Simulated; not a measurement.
# Tl3Ir, PBE0: a self-consistent calculation at fixed positions

Program: an electronic-structure code (development build), plane waves with its own PAW datasets. The cell is a known structure type with other elements put in, at an estimated volume. It was generated, and needn't be a real material.

## Input

Lengths are in Å, energies in eV and positions fractional. Keys for the starting density, mixing and convergence are left out.

```yaml
crystal:
  lattice:
    - [4.55390972, 0.0, 0.0]
    - [0.0, 4.55390972, 0.0]
    - [0.0, 0.0, 4.55390972]
  atoms:
    - { symbol: Tl, position: [0.0, 0.5, 0.5] }
    - { symbol: Tl, position: [0.5, 0.0, 0.5] }
    - { symbol: Tl, position: [0.5, 0.5, 0.0] }
    - { symbol: Ir, position: [0.0, 0.0, 0.0], spin: 1.0 }
kpoints:
  mp_grid: { grid: [4, 4, 4], shift: [0, 0, 0] }
magnetization:
  spin_polarized: true
scf:
  occupations: { method: fermi_dirac, width: 0.0123 }
hamiltonian:
  pseudopotentials: { kind: paw }
  xc: pbe0
basis:
  ecutwfc: 420
```

## Result

- Free energy: -46265.4826 eV per cell, -11566.3707 eV per atom (its zero depends on the PAW datasets)
- Energy extrapolated to zero smearing: -46265.4826 eV per cell
- Valence electrons: 56
- k-points at the start of the run: 10
- Spin: collinear
- Total spin moment of the cell: about 0.5 μB

Electrons near each atom are the smooth valence density's integral over a sphere (radii in Å: Tl 1.40, Ir 1.40). The spheres may overlap, only waves up to 11 Å⁻¹ are summed, and the values aren't ionic charges. The spin moments are the program's own, from other spheres that don't overlap.

| Atom | Electrons | Spin moment, μB |
|---|---|---|
| Tl 1 | 11.28 | 0.00 |
| Tl 2 | 11.28 | 0.00 |
| Tl 3 | 11.28 | 0.00 |
| Ir 4 | 15.67 | 0.55 |

Long-wave Fourier components of the smooth valence density, as its integral over the cell times exp(-iG·r), in electrons:

| h k l | d, Å | Re | Im |
|---|---|---|---|
| 0 0 1 | 4.554 | 3.84 | 0.00 |
| 0 1 0 | 4.554 | 3.84 | 0.00 |
| 1 0 0 | 4.554 | 3.84 | 0.00 |
| 0 1 1 | 3.220 | 3.23 | 0.00 |
| 0 1 -1 | 3.220 | 3.25 | 0.00 |
| 1 0 1 | 3.220 | 3.25 | 0.00 |
| 1 0 -1 | 3.220 | 3.23 | 0.00 |
| 1 1 0 | 3.220 | 3.25 | 0.00 |
| 1 -1 0 | 3.220 | 3.23 | 0.00 |
| 1 1 1 | 2.629 | 26.3 | 0.00 |
| 1 1 -1 | 2.629 | 26.3 | 0.00 |
| 1 -1 1 | 2.629 | 26.3 | 0.00 |
| 1 -1 -1 | 2.629 | 26.3 | 0.00 |
| 0 0 2 | 2.277 | 21.5 | 0.00 |

This state isn't known to be the ground state.
